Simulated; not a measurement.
# PbAuHo, r2SCAN: a self-consistent calculation at fixed positions

Program: an electronic-structure code (development build), plane waves with its own PAW datasets. The cell is strained, with displaced atoms. It was generated, and needn't be a real material.

## Input

Lengths are in Å, energies in eV and positions fractional. Keys for the starting density, mixing and convergence are left out.

```yaml
crystal:
  lattice:
    - [0.088163, 3.573803, 3.504057]
    - [3.463854, 0.100153, 3.492068]
    - [3.430401, 3.528361, 0.133605]
  atoms:
    - { symbol: Pb, position: [0.000944, 0.009661, 0.003026] }
    - { symbol: Au, position: [0.219249, 0.258803, 0.247551] }
    - { symbol: Ho, position: [0.518967, 0.477648, 0.496268] }
kpoints:
  mp_grid: { grid: [5, 5, 5], shift: [0.5, 0.5, 0.5] }
magnetization:
  spin_polarized: false
scf:
  occupations: { method: fermi_dirac }
  lower_state_search: standard
hamiltonian:
  pseudopotentials: { kind: paw }
  xc: r2scan
basis:
  ecutwfc: 500
```

## Result

- Free energy: -36414.4167 eV per cell, -12138.1389 eV per atom (its zero depends on the PAW datasets)
- Energy extrapolated to zero smearing: -36414.2081 eV per cell
- Valence electrons: 54
- k-points at the start of the run: 63
- Spin: not polarised

Electrons near each atom are the smooth valence density's integral over a sphere (radii in Å: Pb 1.40, Au 1.40, Ho 1.40). The spheres may overlap, only waves up to 11 Å⁻¹ are summed, and the values aren't ionic charges.

| Atom | Electrons |
|---|---|
| Pb 1 | 12.11 |
| Au 2 | 17.98 |
| Ho 3 | 18.88 |

Long-wave Fourier components of the smooth valence density, as its integral over the cell times exp(-iG·r), in electrons:

| h k l | d, Å | Re | Im |
|---|---|---|---|
| 1 1 1 | 4.101 | -8.55 | 12.9 |
| 1 0 0 | 3.962 | -3.38 | -12.2 |
| 0 1 0 | 3.948 | -6.93 | -17.1 |
| 0 0 1 | 3.894 | -6.03 | -14.7 |
| 1 0 1 | 3.498 | 10.5 | -4.39 |
| 1 1 0 | 3.427 | 10.3 | -2.05 |
| 0 1 1 | 3.401 | 9.88 | 2.22 |
| 2 1 1 | 2.501 | 26.8 | 1.89 |
| 1 2 1 | 2.458 | 26.7 | 2.23 |
| 1 1 2 | 2.457 | 26.8 | 1.79 |
| 1 -1 0 | 2.421 | 25.8 | -0.33 |
| 0 1 -1 | 2.399 | 26.2 | 0.44 |
| 1 0 -1 | 2.373 | 25.6 | 0.08 |
| 2 1 2 | 2.141 | -2.67 | -7.26 |

This state isn't known to be the ground state.
